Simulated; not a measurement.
# Ir2Bi, a composed functional: a self-consistent calculation at fixed positions

Program: an electronic-structure code (development build), plane waves with its own PAW datasets. The cell is a known structure type with other elements put in, at an estimated volume. It was generated, and needn't be a real material.

## Input

Lengths are in Å, energies in eV and positions fractional. Keys for the starting density, mixing and convergence are left out.

```yaml
crystal:
  lattice:
    - [0.0, 3.397937, 3.397937]
    - [3.397937, 0.0, 3.397937]
    - [3.397937, 3.397937, 0.0]
  atoms:
    - { symbol: Ir, position: [0.25, 0.25, 0.25], spin: 1.0 }
    - { symbol: Ir, position: [0.75, 0.75, 0.75], spin: -1.0 }
    - { symbol: Bi, position: [0.0, 0.0, 0.0] }
kpoints:
  mp_grid: { grid: [3, 3, 3], shift: [0, 0, 0] }
magnetization:
  spin_polarized: true
scf:
  occupations: { method: methfessel_paxton, width: 0.0306 }
hamiltonian:
  pseudopotentials: { kind: paw }
  xc: { preset: r2scan0, exx: 0.255 }
basis:
  ecutwfc: 500
```

## Result

The hybrid ran on the mesh above. Its free energy and density were then corrected to a 5×5×5 mesh, by adding the change that an r2SCAN run showed between the two meshes.

- Free energy: -36293.5636 eV per cell, -12097.8545 eV per atom (its zero depends on the PAW datasets)
- Valence electrons: 49
- Spin: collinear
- Total spin moment of the cell: about 0.0 μB

Electrons near each atom are the smooth valence density's integral over a sphere (radii in Å: Ir 1.40, Bi 1.40). The spheres may overlap, only waves up to 11 Å⁻¹ are summed, and the values aren't ionic charges. The spin moments are the program's own, from other spheres that don't overlap.

| Atom | Electrons | Spin moment, μB |
|---|---|---|
| Ir 1 | 15.58 | 0.03 |
| Ir 2 | 15.58 | 0.03 |
| Bi 3 | 12.73 | 0.00 |

Long-wave Fourier components of the smooth valence density, as its integral over the cell times exp(-iG·r), in electrons:

| h k l | d, Å | Re | Im |
|---|---|---|---|
| 0 0 1 | 3.924 | 9.87 | 0.00 |
| 0 1 0 | 3.924 | 9.87 | 0.00 |
| 1 0 0 | 3.924 | 9.87 | 0.00 |
| 1 1 1 | 3.924 | 9.87 | 0.00 |
| 0 1 1 | 3.398 | -13.3 | 0.00 |
| 1 0 1 | 3.398 | -13.3 | 0.00 |
| 1 1 0 | 3.398 | -13.3 | 0.00 |
| 1 2 1 | 2.403 | 21.3 | 0.00 |
| 2 1 1 | 2.403 | 21.3 | 0.00 |
| 0 1 -1 | 2.403 | 21.3 | 0.00 |
| 1 0 -1 | 2.403 | 21.3 | 0.00 |
| 1 1 2 | 2.403 | 21.3 | 0.00 |
| 1 -1 0 | 2.403 | 21.3 | 0.00 |
| 0 1 2 | 2.049 | 4.51 | 0.00 |

This state isn't known to be the ground state.
